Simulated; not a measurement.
# Pt, a composed functional: a self-consistent calculation at fixed positions

Program: an electronic-structure code (development build), plane waves with its own PAW datasets. The system is an isolated atom, molecule or cluster in a periodic box.

## Input

Lengths are in Å, energies in eV and positions fractional. Keys for the starting density, mixing and convergence are left out.

```yaml
crystal:
  lattice:
    - [9.183653, 0.0, 0.0]
    - [0.0, 9.540953, 0.0]
    - [0.0, 0.0, 8.626702]
  atoms:
    - { symbol: Pt, position: [0.65572, 0.569276, 0.552197] }
kpoints:
  mp_grid: { grid: [1, 1, 1], shift: [0.0, 0.0, 0.0] }
magnetization:
  spin_polarized: false
scf:
  occupations: { method: cold, width: 0.0345 }
  lower_state_search: "off"
hamiltonian:
  pseudopotentials: { kind: paw }
  xc: { exchange: slater, correlation: pbe }
basis:
  ecutwfc: 420
```

## Result

- Free energy: -12144.6915 eV per cell, -12144.6915 eV per atom (its zero depends on the PAW datasets)
- Energy extrapolated to zero smearing: -12144.6918 eV per cell
- Valence electrons: 18
- k-points at the start of the run: 1
- Spin: not polarised

Electrons near each atom are the smooth valence density's integral over a sphere (radii in Å: Pt 1.40). The spheres may overlap, only waves up to 11 Å⁻¹ are summed, and the values aren't ionic charges.

| Atom | Electrons |
|---|---|
| Pt 1 | 16.54 |

Long-wave Fourier components of the smooth valence density, as its integral over the cell times exp(-iG·r), in electrons:

| h k l | d, Å | Re | Im |
|---|---|---|---|
| 0 1 0 | 9.541 | -15.4 | 7.18 |
| 1 0 0 | 9.184 | -9.47 | 14.1 |
| 0 0 1 | 8.627 | -15.9 | 5.42 |
| 1 1 0 | 6.617 | 2.52 | -15.9 |
| 1 -1 0 | 6.617 | 13.8 | -8.30 |
| 0 1 1 | 6.399 | 11.5 | -11.0 |
| 0 1 -1 | 6.399 | 15.9 | -1.71 |
| 1 0 1 | 6.288 | 4.15 | -15.3 |
| 1 0 -1 | 6.288 | 12.6 | -9.62 |
| 1 1 1 | 5.250 | 2.57 | 14.9 |
| 1 1 -1 | 5.250 | -7.03 | 13.4 |
| 1 -1 1 | 5.250 | -9.72 | 11.5 |
| 1 -1 -1 | 5.250 | -14.7 | 3.22 |
| 0 2 0 | 4.771 | 9.39 | -11.1 |

This state isn't known to be the ground state.
